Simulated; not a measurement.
# Ni3V, PBE: a self-consistent calculation at fixed positions

Program: an electronic-structure code (development build), plane waves with its own PAW datasets. The cell is a known structure type with other elements put in, at an estimated volume, with no exact symmetry. It was generated, and needn't be a real material.

## Input

Lengths are in Å, energies in eV and positions fractional. Keys for the starting density, mixing and convergence are left out.

```yaml
crystal:
  lattice:
    - [-0.012098, 3.536553, 0.023159]
    - [3.641055, -0.012098, 0.019611]
    - [1.794479, 1.73861, -3.588786]
  atoms:
    - { symbol: Ni, position: [0.732044, 0.288299, 0.470819], spin: 1.49, spin_axis: [0.21714, 0.97376, -0.0681] }
    - { symbol: Ni, position: [0.265411, 0.759072, 0.492984], spin: 1.49, spin_axis: [0.08926, -0.52021, -0.84936] }
    - { symbol: Ni, position: [0.513575, 0.532047, 0.966825], spin: 1.49, spin_axis: [-0.14483, 0.12116, 0.98201] }
    - { symbol: V, position: [0.032076, 0.965523, 0.019504] }
kpoints:
  mp_grid: { grid: [6, 6, 5], shift: [0.5, 0.0, 0.5] }
magnetization:
  noncollinear: true
  spin_orbit: false
scf:
  occupations: { method: fermi_dirac, width: 0.0785 }
hamiltonian:
  pseudopotentials: { kind: paw }
  xc: pbe
basis:
  ecutwfc: 420
```

## Result

The moments were held by a constraint that the input above leaves out: spin_locking {"lock_directions": true}.

- Free energy: -20432.1953 eV per cell, -5108.0488 eV per atom (its zero depends on the PAW datasets)
- Energy extrapolated to zero smearing: -20432.1649 eV per cell
- Valence electrons: 67
- k-points at the start of the run: 180
- Spin: spinor wavefunctions, with every site's spin moment under 0.01 μB

Electrons near each atom are the smooth valence density's integral over a sphere (radii in Å: Ni 1.38, V 1.40). The spheres may overlap, only waves up to 11 Å⁻¹ are summed, and the values aren't ionic charges.

| Atom | Electrons |
|---|---|
| Ni 1 | 17.99 |
| Ni 2 | 18.00 |
| Ni 3 | 18.01 |
| V 4 | 12.48 |

Long-wave Fourier components of the smooth valence density, as the integral over the cell of the density times exp(-iG·r), in electrons:

| h k l | d, Å | Re | Im |
|---|---|---|---|
| 0 0 1 | 3.610 | -5.48 | -1.45 |
| 0 1 0 | 3.265 | -7.84 | 5.14 |
| 0 1 1 | 3.237 | -4.75 | 0.72 |
| 1 0 0 | 3.192 | -8.40 | -0.59 |
| 1 0 1 | 3.159 | -0.86 | -3.89 |
| 1 -1 0 | 2.545 | -5.11 | -5.33 |
| 1 1 1 | 2.528 | -5.16 | -1.07 |
| 1 1 0 | 2.087 | 37.7 | -6.00 |
| 1 -1 -1 | 2.082 | 37.7 | -1.79 |
| 1 -1 1 | 2.079 | 35.2 | 5.96 |
| 1 1 2 | 2.054 | 37.2 | 1.88 |
| 0 1 -1 | 2.018 | -1.01 | 5.24 |
| 1 0 -1 | 2.002 | -3.65 | 2.49 |
| 0 1 2 | 1.998 | -3.58 | -2.30 |
